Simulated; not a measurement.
# La2Si4Al2, a composed functional: a self-consistent calculation at fixed positions

Program: an electronic-structure code (development build), plane waves with its own PAW datasets. The cell is strained, with displaced atoms. It was generated, and needn't be a real material.

## Input

Lengths are in Å, energies in eV and positions fractional. Keys for the starting density, mixing and convergence are left out.

```yaml
crystal:
  lattice:
    - [2.071635, 3.544647, 0.03492]
    - [-2.024241, 3.517284, -0.016407]
    - [0.139901, 0.029134, 11.125857]
  atoms:
    - { symbol: La, position: [0.99349, 0.014673, 0.175892] }
    - { symbol: La, position: [0.972082, 0.999838, 0.809167] }
    - { symbol: Si, position: [0.310606, 0.344037, 0.00098] }
    - { symbol: Si, position: [0.671448, 0.662441, 0.005573] }
    - { symbol: Si, position: [0.338058, 0.339229, 0.365284] }
    - { symbol: Si, position: [0.654583, 0.65425, 0.63869] }
    - { symbol: Al, position: [0.284527, 0.366906, 0.575111] }
    - { symbol: Al, position: [0.65263, 0.702725, 0.419332] }
kpoints:
  mp_grid: { grid: [5, 5, 2], shift: [0.5, 0.0, 0.0] }
magnetization:
  spin_polarized: false
scf:
  occupations: { method: fermi_dirac }
  lower_state_search: "off"
hamiltonian:
  pseudopotentials: { kind: paw }
  xc: { exchange: { rpw86: 0.42, pbe: 0.58 }, correlation: lyp }
basis:
  ecutwfc: 420
```

## Result

- Free energy: -16190.9743 eV per cell, -2023.8718 eV per atom (its zero depends on the PAW datasets)
- Energy extrapolated to zero smearing: -16190.9349 eV per cell
- Valence electrons: 44
- k-points at the start of the run: 26
- Spin: not polarised

Electrons near each atom are the smooth valence density's integral over a sphere (radii in Å: La 1.40, Si 1.40, Al 1.40). The spheres may overlap, only waves up to 11 Å⁻¹ are summed, and the values aren't ionic charges.

| Atom | Electrons |
|---|---|
| La 1 | 8.34 |
| La 2 | 8.31 |
| Si 3 | 3.72 |
| Si 4 | 3.72 |
| Si 5 | 3.73 |
| Si 6 | 3.72 |
| Al 7 | 2.43 |
| Al 8 | 2.39 |

Long-wave Fourier components of the smooth valence density, as the integral over the cell of the density times exp(-iG·r), in electrons:

| h k l | d, Å | Re | Im |
|---|---|---|---|
| 0 0 1 | 11.123 | 6.02 | 0.22 |
| 0 0 2 | 5.562 | -3.60 | -1.14 |
| 0 0 3 | 3.708 | -3.84 | -1.86 |
| 1 0 0 | 3.563 | 6.22 | 0.86 |
| 1 1 0 | 3.531 | 5.87 | 0.54 |
| 0 1 0 | 3.522 | 5.62 | -0.30 |
| 1 0 1 | 3.417 | 2.50 | 0.75 |
| 0 1 -1 | 3.376 | 5.86 | -0.29 |
| 1 1 1 | 3.370 | 4.50 | 0.38 |
| 1 0 -1 | 3.369 | 6.28 | 0.26 |
| 1 1 -1 | 3.360 | 3.43 | -0.14 |
| 0 1 1 | 3.339 | 2.35 | -0.19 |
| 1 0 2 | 3.034 | -5.52 | -1.48 |
| 0 1 -2 | 3.002 | -7.72 | 0.45 |

This state isn't known to be the ground state.
